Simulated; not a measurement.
# Cd4As6I2, a composed functional: a self-consistent calculation at fixed positions

Program: an electronic-structure code (development build), plane waves with its own PAW datasets. The cell is a slab in vacuum. It was generated, and needn't be a real material.

## Input

Lengths are in Å, energies in eV and positions fractional. Keys for the starting density, mixing and convergence are left out.

```yaml
crystal:
  lattice:
    - [6.413663, 0.0, 0.0]
    - [0.159201, 10.837162, 0.0]
    - [0.0, 0.0, 17.263679]
  atoms:
    - { symbol: Cd, position: [0.056143, 0.995589, 0.173498] }
    - { symbol: Cd, position: [0.645292, 0.832609, 0.035329] }
    - { symbol: Cd, position: [0.870471, 0.423457, 0.091603] }
    - { symbol: Cd, position: [0.244444, 0.582392, 0.237505] }
    - { symbol: As, position: [0.054648, 0.082348, 0.04308] }
    - { symbol: As, position: [0.732492, 0.668231, 0.125617] }
    - { symbol: As, position: [0.820026, 0.315943, 0.23011] }
    - { symbol: As, position: [0.07918, 0.762015, 0.148612] }
    - { symbol: As, position: [0.055049, 0.181856, 0.260681] }
    - { symbol: As, position: [0.781635, 0.235967, 0.000924] }
    - { symbol: I, position: [0.53899, 0.991353, 0.169824] }
    - { symbol: I, position: [0.333001, 0.411519, 0.098388] }
kpoints:
  mp_grid: { grid: [3, 2, 1], shift: [0.0, 0.5, 0.0] }
magnetization:
  spin_polarized: false
scf:
  occupations: { method: fermi_dirac }
  lower_state_search: "off"
hamiltonian:
  pseudopotentials: { kind: paw }
  xc: { exchange: r2scan, correlation: pbe }
basis:
  ecutwfc: 500
```

## Result

- Free energy: -77304.7023 eV per cell, -6442.0585 eV per atom (its zero depends on the PAW datasets)
- Energy extrapolated to zero smearing: -77304.6557 eV per cell
- Valence electrons: 204
- k-points at the start of the run: 3
- Spin: not polarised

Electrons near each atom are the smooth valence density's integral over a sphere (radii in Å: Cd 1.40, As 1.40, I 1.40). The spheres may overlap, only waves up to 11 Å⁻¹ are summed, and the values aren't ionic charges.

| Atom | Electrons |
|---|---|
| Cd 1 | 18.87 |
| Cd 2 | 18.61 |
| Cd 3 | 18.67 |
| Cd 4 | 18.51 |
| As 5 | 13.86 |
| As 6 | 13.98 |
| As 7 | 14.07 |
| As 8 | 13.95 |
| As 9 | 14.12 |
| As 10 | 13.76 |
| I 11 | 15.10 |
| I 12 | 15.08 |

Long-wave Fourier components of the smooth valence density, as its integral over the cell times exp(-iG·r), in electrons:

| h k l | d, Å | Re | Im |
|---|---|---|---|
| 0 0 1 | 17.264 | 117 | -132 |
| 0 1 0 | 10.837 | 5.51 | -10.9 |
| 0 1 1 | 9.179 | 3.88 | -0.34 |
| 0 1 -1 | 9.179 | 9.88 | -2.46 |
| 0 0 2 | 8.632 | -13.7 | -109 |
| 0 1 2 | 6.752 | 19.3 | -1.00 |
| 0 1 -2 | 6.752 | -8.95 | -0.15 |
| 1 0 0 | 6.413 | 41.4 | 17.2 |
| 1 0 1 | 6.012 | 8.72 | -5.21 |
| 1 0 -1 | 6.012 | 21.7 | 60.5 |
| 0 0 3 | 5.755 | -31.1 | -20.4 |
| 1 1 0 | 5.555 | 15.8 | -23.2 |
| 1 -1 0 | 5.484 | -0.73 | 28.1 |
| 0 2 0 | 5.419 | 4.47 | 6.45 |

This state isn't known to be the ground state.
